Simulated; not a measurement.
# Ir4Ga4, r2SCAN: a self-consistent calculation at fixed positions

Program: an electronic-structure code (development build), plane waves with its own PAW datasets. The cell is a known structure type with other elements put in, at an estimated volume. It was generated, and needn't be a real material.

## Input

Lengths are in Å, energies in eV and positions fractional. Keys for the starting density, mixing and convergence are left out.

```yaml
crystal:
  lattice:
    - [6.195965, 0.0, 0.0]
    - [0.0, 6.07005, 0.0]
    - [0.0, 0.0, 3.31349]
  atoms:
    - { symbol: Ir, position: [0.184, 0.01, 0.25] }
    - { symbol: Ir, position: [0.816, 0.99, 0.75] }
    - { symbol: Ir, position: [0.684, 0.49, 0.75] }
    - { symbol: Ir, position: [0.316, 0.51, 0.25] }
    - { symbol: Ga, position: [0.59, 0.195, 0.25] }
    - { symbol: Ga, position: [0.41, 0.805, 0.75] }
    - { symbol: Ga, position: [0.09, 0.305, 0.75] }
    - { symbol: Ga, position: [0.91, 0.695, 0.25] }
kpoints:
  mp_grid: { grid: [3, 3, 5], shift: [0.0, 0.5, 0.0] }
magnetization:
  spin_polarized: false
scf:
  occupations: { method: fermi_dirac, width: 0.1488 }
  lower_state_search: "off"
hamiltonian:
  pseudopotentials: { kind: paw }
  xc: r2scan
basis:
  ecutwfc: 500
```

## Result

- Free energy: -62957.7032 eV per cell, -7869.7129 eV per atom (its zero depends on the PAW datasets)
- Energy extrapolated to zero smearing: -62957.5232 eV per cell
- Valence electrons: 120
- k-points at the start of the run: 12
- Spin: not polarised

Electrons near each atom are the smooth valence density's integral over a sphere (radii in Å: Ir 1.40, Ga 1.40). The spheres may overlap, only waves up to 11 Å⁻¹ are summed, and the values aren't ionic charges.

| Atom | Electrons |
|---|---|
| Ir 1 | 16.17 |
| Ir 2 | 16.17 |
| Ir 3 | 16.17 |
| Ir 4 | 16.17 |
| Ga 5 | 12.49 |
| Ga 6 | 12.49 |
| Ga 7 | 12.49 |
| Ga 8 | 12.49 |

Long-wave Fourier components of the smooth valence density, as the integral over the cell of the density times exp(-iG·r), in electrons:

| h k l | d, Å | Re | Im |
|---|---|---|---|
| 1 1 0 | 4.336 | 8.71 | 0.00 |
| 1 -1 0 | 4.336 | 8.71 | 0.00 |
| 2 0 0 | 3.098 | -12.2 | 0.00 |
| 0 2 0 | 3.035 | 11.9 | 0.00 |
| 1 0 1 | 2.922 | -16.4 | 0.00 |
| 1 0 -1 | 2.922 | 16.4 | 0.00 |
| 2 1 0 | 2.759 | -31.1 | 0.00 |
| 2 -1 0 | 2.759 | 31.1 | 0.00 |
| 1 2 0 | 2.726 | 7.64 | 0.00 |
| 1 -2 0 | 2.726 | -7.64 | 0.00 |
| 1 1 1 | 2.633 | 25.8 | 0.00 |
| 1 1 -1 | 2.633 | -25.8 | 0.00 |
| 1 -1 1 | 2.633 | -25.8 | 0.00 |
| 1 -1 -1 | 2.633 | 25.8 | 0.00 |

This state isn't known to be the ground state.
